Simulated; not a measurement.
# TiSe2, PBE +U: a self-consistent calculation at fixed positions

Program: an electronic-structure code (development build), plane waves with its own PAW datasets. The cell is strained, with displaced atoms. It was generated, and needn't be a real material.

## Input

Lengths are in Å, energies in eV and positions fractional. Keys for the starting density, mixing and convergence are left out.

```yaml
crystal:
  lattice:
    - [3.643779, 0.01541, 0.035402]
    - [-1.808544, 3.045956, -0.006721]
    - [0.060112, 0.021527, 6.078845]
  atoms:
    - { symbol: Ti, position: [0.974083, 0.960184, 0.996437] }
    - { symbol: Se, position: [0.365641, 0.697541, 0.240318] }
    - { symbol: Se, position: [0.648958, 0.32167, 0.745849] }
kpoints:
  mp_grid: { grid: [6, 6, 3], shift: [0.0, 0.5, 0.0] }
magnetization:
  spin_polarized: true
scf:
  occupations: { method: fermi_dirac }
hamiltonian:
  pseudopotentials: { kind: paw }
  xc: pbe
  hubbard:
    projectors: all-electron-ortho-atomic
    sites:
      - { species: Ti, l: d, u_eff: 2.56 }
      - { species: Se, l: p, u_eff: 0.0 }
    v: [{ species: [Ti, Se], l: [d, p], v: 0.31, r_cut: 2.883 }]
basis:
  ecutwfc: 420
```

## Result

- Free energy: -13439.1515 eV per cell, -4479.7172 eV per atom (its zero depends on the PAW datasets)
- Energy extrapolated to zero smearing: -13439.1475 eV per cell
- Valence electrons: 44
- k-points at the start of the run: 54
- Spin: collinear, with every site's spin moment under 0.01 μB

Electrons near each atom are the smooth valence density's integral over a sphere (radii in Å: Ti 1.40, Se 1.40). The spheres may overlap, only waves up to 11 Å⁻¹ are summed, and the values aren't ionic charges.

| Atom | Electrons |
|---|---|
| Ti 1 | 10.94 |
| Se 2 | 15.13 |
| Se 3 | 15.09 |

Long-wave Fourier components of the smooth valence density, as its integral over the cell times exp(-iG·r), in electrons:

| h k l | d, Å | Re | Im |
|---|---|---|---|
| 0 0 1 | 6.078 | 10.8 | 0.26 |
| 1 0 0 | 3.140 | -6.76 | 1.87 |
| 1 -1 0 | 3.117 | -3.32 | -0.80 |
| 0 1 0 | 3.054 | -1.30 | 2.34 |
| 0 0 2 | 3.039 | -14.6 | -1.58 |
| 1 0 1 | 2.814 | -9.81 | 1.33 |
| 1 -1 1 | 2.788 | 24.7 | 0.61 |
| 1 0 -1 | 2.767 | 22.3 | -0.47 |
| 1 -1 -1 | 2.759 | -11.6 | -0.21 |
| 0 1 1 | 2.736 | 25.2 | 1.48 |
| 0 1 -1 | 2.721 | -12.4 | 3.50 |
| 1 0 2 | 2.207 | 15.5 | 1.55 |
| 1 -1 2 | 2.190 | 14.1 | 0.66 |
| 1 0 -2 | 2.162 | 16.2 | -0.87 |

This state isn't known to be the ground state.
